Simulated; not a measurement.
# Al4O8H4, LDA: a self-consistent calculation at fixed positions

Program: an electronic-structure code (development build), plane waves with its own PAW datasets. The cell matches entry 1011027 of the Crystallography Open Database, at 1.038 times its volume per atom.

## Input

Lengths are in Å, energies in eV and positions fractional. Keys for the starting density, mixing and convergence are left out.

```yaml
crystal:
  lattice:
    - [4.455485, 0.0, 0.0]
    - [0.0, 9.50841, 0.0]
    - [0.0, 0.0, 2.875813]
  atoms:
    - { symbol: Al, position: [0.964, 0.146, 0.75] }
    - { symbol: Al, position: [0.036, 0.854, 0.25] }
    - { symbol: Al, position: [0.464, 0.354, 0.25] }
    - { symbol: Al, position: [0.536, 0.646, 0.75] }
    - { symbol: O, position: [0.27, 0.8, 0.75] }
    - { symbol: O, position: [0.73, 0.2, 0.25] }
    - { symbol: O, position: [0.77, 0.7, 0.25] }
    - { symbol: O, position: [0.23, 0.3, 0.75] }
    - { symbol: O, position: [0.79, 0.948, 0.75] }
    - { symbol: O, position: [0.21, 0.052, 0.25] }
    - { symbol: O, position: [0.29, 0.552, 0.25] }
    - { symbol: O, position: [0.71, 0.448, 0.75] }
    - { symbol: H, position: [0.0, 0.0, 0.0] }
    - { symbol: H, position: [0.0, 0.0, 0.5] }
    - { symbol: H, position: [0.5, 0.5, 0.0] }
    - { symbol: H, position: [0.5, 0.5, 0.5] }
kpoints:
  mp_grid: { grid: [4, 2, 6], shift: [0.0, 0.0, 0.5] }
magnetization:
  spin_polarized: false
scf:
  occupations: { method: fermi_dirac }
  lower_state_search: "off"
hamiltonian:
  pseudopotentials: { kind: paw }
  xc: lda
basis:
  ecutwfc: 420
```

## Result

- Free energy: -6559.8081 eV per cell, -409.9880 eV per atom (its zero depends on the PAW datasets)
- Energy extrapolated to zero smearing: -6559.8081 eV per cell
- Valence electrons: 64
- k-points at the start of the run: 18
- Spin: not polarised

Electrons near each atom are the smooth valence density's integral over a sphere (radii in Å: Al 1.40, O 0.95, H 0.66). The spheres may overlap, only waves up to 11 Å⁻¹ are summed, and the values aren't ionic charges.

| Atom | Electrons |
|---|---|
| Al 1 | 4.04 |
| Al 2 | 4.04 |
| Al 3 | 4.04 |
| Al 4 | 4.04 |
| O 5 | 5.83 |
| O 6 | 5.83 |
| O 7 | 5.83 |
| O 8 | 5.83 |
| O 9 | 5.76 |
| O 10 | 5.76 |
| O 11 | 5.76 |
| O 12 | 5.76 |
| H 13 | 0.91 |
| H 14 | 0.91 |
| H 15 | 0.91 |
| H 16 | 0.91 |

Long-wave Fourier components of the smooth valence density, as its integral over the cell times exp(-iG·r), in electrons:

| h k l | d, Å | Re | Im |
|---|---|---|---|
| 0 2 0 | 4.754 | 0.67 | 0.00 |
| 1 1 0 | 4.035 | 9.10 | 0.00 |
| 1 -1 0 | 4.035 | 9.10 | 0.00 |
| 1 2 0 | 3.251 | 0.94 | 0.00 |
| 1 -2 0 | 3.251 | -0.94 | 0.00 |
| 1 3 0 | 2.583 | 5.06 | 0.00 |
| 1 -3 0 | 2.583 | 5.06 | 0.00 |
| 0 2 1 | 2.461 | -17.9 | 0.00 |
| 0 2 -1 | 2.461 | 17.9 | 0.00 |
| 1 0 1 | 2.416 | 0.65 | 0.00 |
| 1 0 -1 | 2.416 | -0.65 | 0.00 |
| 0 4 0 | 2.377 | 10.0 | 0.00 |
| 1 1 1 | 2.342 | 0.71 | 0.00 |
| 1 1 -1 | 2.342 | -0.71 | 0.00 |

This state isn't known to be the ground state.
